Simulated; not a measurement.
# CuGa15N16, r2SCAN: a self-consistent calculation at fixed positions

Program: an electronic-structure code (development build), plane waves with its own PAW datasets. The cell is a crystal's, with a point defect. It was generated, and needn't be a real material.

## Input

Lengths are in Å, energies in eV and positions fractional. Keys for the starting density, mixing and convergence are left out.

```yaml
crystal:
  lattice:
    - [-4.49988844, 4.49988844, 4.49988844]
    - [4.49988844, -4.49988844, 4.49988844]
    - [4.49988844, 4.49988844, -4.49988844]
  atoms:
    - { symbol: Cu, position: [0.0, 0.0, 0.0], spin: 2.0 }
    - { symbol: Ga, position: [0.0, 0.25, 0.75] }
    - { symbol: Ga, position: [0.0, 0.5, 0.5] }
    - { symbol: Ga, position: [0.0, 0.75, 0.25] }
    - { symbol: Ga, position: [0.25, 0.0, 0.75] }
    - { symbol: Ga, position: [0.25, 0.25, 0.5] }
    - { symbol: Ga, position: [0.25, 0.5, 0.25] }
    - { symbol: Ga, position: [0.25, 0.75, 0.0] }
    - { symbol: Ga, position: [0.5, 0.0, 0.5] }
    - { symbol: Ga, position: [0.5, 0.25, 0.25] }
    - { symbol: Ga, position: [0.5, 0.5, 0.0] }
    - { symbol: Ga, position: [0.5, 0.75, 0.75] }
    - { symbol: Ga, position: [0.75, 0.0, 0.25] }
    - { symbol: Ga, position: [0.75, 0.25, 0.0] }
    - { symbol: Ga, position: [0.75, 0.5, 0.75] }
    - { symbol: Ga, position: [0.75, 0.75, 0.5] }
    - { symbol: "N", position: [0.256082396, 0.256082396, 0.256082396] }
    - { symbol: "N", position: [0.25, 0.5, 0.0] }
    - { symbol: "N", position: [0.25, 0.75, 0.75] }
    - { symbol: "N", position: [0.25, 0.0, 0.5] }
    - { symbol: "N", position: [0.5, 0.25, 0.0] }
    - { symbol: "N", position: [0.5, 0.5, 0.75] }
    - { symbol: "N", position: [0.5, 0.75, 0.5] }
    - { symbol: "N", position: [0.5, 0.0, 0.25] }
    - { symbol: "N", position: [0.75, 0.25, 0.75] }
    - { symbol: "N", position: [0.75, 0.5, 0.5] }
    - { symbol: "N", position: [0.75, 0.75, 0.25] }
    - { symbol: "N", position: [0.743917604, 0.0, 0.0] }
    - { symbol: "N", position: [0.0, 0.25, 0.5] }
    - { symbol: "N", position: [0.0, 0.5, 0.25] }
    - { symbol: "N", position: [0.0, 0.743917604, 0.0] }
    - { symbol: "N", position: [0.0, 0.0, 0.743917604] }
kpoints:
  mp_grid: { grid: [3, 3, 3], shift: [0.5, 0.5, 0.5] }
magnetization:
  spin_polarized: true
scf:
  occupations: { method: fermi_dirac }
hamiltonian:
  pseudopotentials: { kind: paw }
  xc: r2scan
basis:
  ecutwfc: 500
```

## Result

- Free energy: -69658.7443 eV per cell, -2176.8358 eV per atom (its zero depends on the PAW datasets)
- Energy extrapolated to zero smearing: -69658.6627 eV per cell
- Valence electrons: 294
- k-points at the start of the run: 4
- Spin: collinear

Electrons near each atom are the smooth valence density's integral over a sphere (radii in Å: Cu 1.40, Ga 1.40, N 1.02). The spheres may overlap, only waves up to 11 Å⁻¹ are summed, and the values aren't ionic charges. The spin moments are the program's own, from other spheres that don't overlap.

| Atom | Electrons | Spin moment, μB |
|---|---|---|
| Cu 1 | 19.07 | 0.69 |
| Ga 2 | 13.00 | 0.00 |
| Ga 3 | 12.99 | 0.00 |
| Ga 4 | 13.00 | 0.00 |
| Ga 5 | 13.00 | 0.00 |
| Ga 6 | 13.00 | 0.00 |
| Ga 7 | 13.00 | 0.00 |
| Ga 8 | 13.00 | 0.00 |
| Ga 9 | 12.99 | 0.00 |
| Ga 10 | 13.00 | 0.00 |
| Ga 11 | 12.99 | 0.00 |
| Ga 12 | 13.00 | 0.00 |
| Ga 13 | 13.00 | 0.00 |
| Ga 14 | 13.00 | 0.00 |
| Ga 15 | 13.00 | 0.00 |
| Ga 16 | 13.00 | 0.00 |
| N 17 | 4.98 | 0.20 |
| N 18 | 5.03 | 0.02 |
| N 19 | 5.03 | 0.02 |
| N 20 | 5.03 | 0.02 |
| N 21 | 5.03 | 0.02 |
| N 22 | 5.03 | 0.02 |
| N 23 | 5.03 | 0.02 |
| N 24 | 5.03 | 0.02 |
| N 25 | 5.03 | 0.02 |
| N 26 | 5.03 | 0.02 |
| N 27 | 5.03 | 0.02 |
| N 28 | 4.98 | 0.20 |
| N 29 | 5.03 | 0.02 |
| N 30 | 5.03 | 0.02 |
| N 31 | 4.98 | 0.20 |
| N 32 | 4.98 | 0.20 |

Long-wave Fourier components of the smooth valence density, as its integral over the cell times exp(-iG·r), in electrons:

| h k l | d, Å | Re | Im |
|---|---|---|---|
| 0 1 -1 | 6.364 | 5.61 | 0.00 |
| 1 0 0 | 6.364 | 5.61 | 0.00 |
| 0 0 1 | 6.364 | 5.61 | 0.00 |
| 0 1 0 | 6.364 | 5.61 | 0.00 |
| 1 0 -1 | 6.364 | 5.61 | 0.00 |
| 1 -1 0 | 6.364 | 5.61 | 0.00 |
| 1 1 -1 | 4.500 | 5.19 | 0.00 |
| 1 -1 1 | 4.500 | 5.19 | 0.00 |
| 1 -1 -1 | 4.500 | 5.19 | 0.00 |
| 1 1 0 | 3.674 | 5.40 | 0.27 |
| 1 0 1 | 3.674 | 5.40 | 0.27 |
| 1 1 -2 | 3.674 | 5.40 | 0.27 |
| 1 -2 1 | 3.674 | 5.40 | 0.27 |
| 0 1 1 | 3.674 | 5.40 | 0.27 |

This state isn't known to be the ground state.
